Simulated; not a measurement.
# K2Ni2N2, r2SCAN with spin-orbit coupling: a self-consistent calculation at fixed positions

Program: an electronic-structure code (development build), plane waves with its own PAW datasets. The cell is a known structure type with other elements put in, at an estimated volume. It was generated, and needn't be a real material.

## Input

Lengths are in Å, energies in eV and positions fractional. Keys for the starting density, mixing and convergence are left out.

```yaml
crystal:
  lattice:
    - [3.933908, 0.0, 0.0]
    - [0.0, 3.933908, 0.0]
    - [0.0, 0.0, 7.700611]
  atoms:
    - { symbol: K, position: [0.0, 0.0, 0.25] }
    - { symbol: K, position: [0.0, 0.0, 0.75] }
    - { symbol: Ni, position: [0.5, 0.5, 0.0], spin: 2, spin_axis: [0.0, 0.0, 1.0] }
    - { symbol: Ni, position: [0.5, 0.5, 0.5], spin: -2, spin_axis: [0.0, 0.0, 1.0] }
    - { symbol: "N", position: [0.0, 0.5, 0.0] }
    - { symbol: "N", position: [0.5, 0.0, 0.5] }
kpoints:
  mp_grid: { grid: [5, 5, 3], shift: [0.5, 0.5, 0.0] }
magnetization:
  noncollinear: true
  spin_orbit: true
scf:
  occupations: { method: gaussian, width: 0.0105 }
hamiltonian:
  pseudopotentials: { kind: paw_fr }
  xc: r2scan
basis:
  ecutwfc: 500
```

## Result

- Free energy: -15538.3243 eV per cell, -2589.7207 eV per atom (its zero depends on the PAW datasets)
- Energy extrapolated to zero smearing: -15538.3241 eV per cell
- Valence electrons: 64
- k-points at the start of the run: 12
- Spin: spinor wavefunctions
- Total spin moment of the cell: about (0.0, 0.0, 0.0) μB

Electrons near each atom are the smooth valence density's integral over a sphere (radii in Å: K 1.40, Ni 1.38, N 1.02). The spheres may overlap, only waves up to 11 Å⁻¹ are summed, and the values aren't ionic charges. The spin moments are the program's own, under a smooth weight round each atom that overlaps its neighbours', so an atom can show some of a neighbour's spin and they needn't add up to the total.

| Atom | Electrons | Spin moment (x, y, z), μB |
|---|---|---|
| K 1 | 7.88 | 0.00, 0.00, 0.00 |
| K 2 | 7.88 | 0.00, 0.00, 0.00 |
| Ni 3 | 17.47 | 0.00, 0.00, 1.15 |
| Ni 4 | 17.47 | 0.00, 0.00, -1.15 |
| N 5 | 4.63 | 0.00, 0.00, 0.85 |
| N 6 | 4.63 | 0.00, 0.00, -0.85 |

Long-wave Fourier components of the smooth valence density, as its integral over the cell times exp(-iG·r), in electrons:

| h k l | d, Å | Re | Im |
|---|---|---|---|
| 0 1 0 | 3.934 | -17.7 | 0.00 |
| 1 0 0 | 3.934 | -17.7 | 0.00 |
| 0 0 2 | 3.850 | 25.7 | 0.00 |
| 0 1 1 | 3.503 | -7.69 | 0.00 |
| 0 1 -1 | 3.503 | -7.69 | 0.00 |
| 1 0 1 | 3.503 | 7.69 | 0.00 |
| 1 0 -1 | 3.503 | 7.69 | 0.00 |
| 1 1 0 | 2.782 | 29.1 | 0.00 |
| 1 -1 0 | 2.782 | 29.1 | 0.00 |
| 0 1 2 | 2.752 | -35.2 | 0.00 |
| 0 1 -2 | 2.752 | -35.2 | 0.00 |
| 1 0 2 | 2.752 | -35.2 | 0.00 |
| 1 0 -2 | 2.752 | -35.2 | 0.00 |
| 1 1 2 | 2.255 | 10.9 | 0.00 |

A later search on this cell and these settings reached a state 3.2 meV per atom lower, so the state above isn't the ground state.
